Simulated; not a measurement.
# PtAs2Cl6, a composed functional: a self-consistent calculation at fixed positions

Program: an electronic-structure code (development build), plane waves with its own PAW datasets. The cell is a known structure type with other elements put in, at an estimated volume, with no exact symmetry. It was generated, and needn't be a real material.

## Input

Lengths are in Å, energies in eV and positions fractional. Keys for the starting density, mixing and convergence are left out.

```yaml
crystal:
  lattice:
    - [0.00089321, 4.51353375, 4.51048328]
    - [4.49518906, 0.01316587, 4.49821162]
    - [4.51086908, 4.51694111, -0.00251415]
  atoms:
    - { symbol: Pt, position: [0.981042, 0.019253, 0.003266] }
    - { symbol: As, position: [0.242274, 0.232156, 0.221698] }
    - { symbol: As, position: [0.757282, 0.730192, 0.759027] }
    - { symbol: Cl, position: [0.794015, 0.241791, 0.22804] }
    - { symbol: Cl, position: [0.249198, 0.777187, 0.212492] }
    - { symbol: Cl, position: [0.225271, 0.777954, 0.771289] }
    - { symbol: Cl, position: [0.771802, 0.256737, 0.776915] }
    - { symbol: Cl, position: [0.24796, 0.239614, 0.749427] }
    - { symbol: Cl, position: [0.7361, 0.782904, 0.235382] }
kpoints:
  mp_grid: { grid: [4, 4, 4], shift: [0.5, 0.5, 0.5] }
magnetization:
  spin_polarized: false
scf:
  occupations: { method: fermi_dirac }
  lower_state_search: "off"
hamiltonian:
  pseudopotentials: { kind: paw }
  xc:
    exchange: { pbe: { weight: 1.0, kappa: 0.546, mu: 0.2258 } }
    correlation: pbe
basis:
  ecutwfc: 420
```

## Result

- Free energy: -28688.3464 eV per cell, -3187.5940 eV per atom (its zero depends on the PAW datasets)
- Energy extrapolated to zero smearing: -28688.2504 eV per cell
- Valence electrons: 90
- k-points at the start of the run: 32
- Spin: not polarised

Electrons near each atom are the smooth valence density's integral over a sphere (radii in Å: Pt 1.40, As 1.40, Cl 1.28). The spheres may overlap, only waves up to 11 Å⁻¹ are summed, and the values aren't ionic charges.

| Atom | Electrons |
|---|---|
| Pt 1 | 18.56 |
| As 2 | 13.43 |
| As 3 | 13.42 |
| Cl 4 | 6.56 |
| Cl 5 | 6.37 |
| Cl 6 | 6.39 |
| Cl 7 | 6.69 |
| Cl 8 | 6.30 |
| Cl 9 | 6.33 |

Long-wave Fourier components of the smooth valence density, as its integral over the cell times exp(-iG·r), in electrons:

| h k l | d, Å | Re | Im |
|---|---|---|---|
| 0 0 1 | 5.211 | 22.0 | 0.01 |
| 1 1 1 | 5.207 | 14.1 | -1.41 |
| 1 0 0 | 5.206 | 18.7 | 1.49 |
| 0 1 0 | 5.187 | 18.0 | -2.02 |
| 1 0 1 | 4.509 | 0.30 | 0.63 |
| 1 1 0 | 4.506 | -0.28 | -5.66 |
| 0 1 1 | 4.503 | 0.31 | -6.62 |
| 1 1 2 | 3.192 | 23.6 | 6.39 |
| 2 1 1 | 3.191 | 23.7 | 4.33 |
| 1 0 -1 | 3.190 | 24.4 | 0.07 |
| 0 1 -1 | 3.183 | 24.4 | 1.43 |
| 1 -1 0 | 3.180 | 24.0 | 0.86 |
| 1 2 1 | 3.180 | 23.0 | 4.25 |
| 2 1 2 | 2.722 | 12.3 | 2.63 |

This state isn't known to be the ground state.
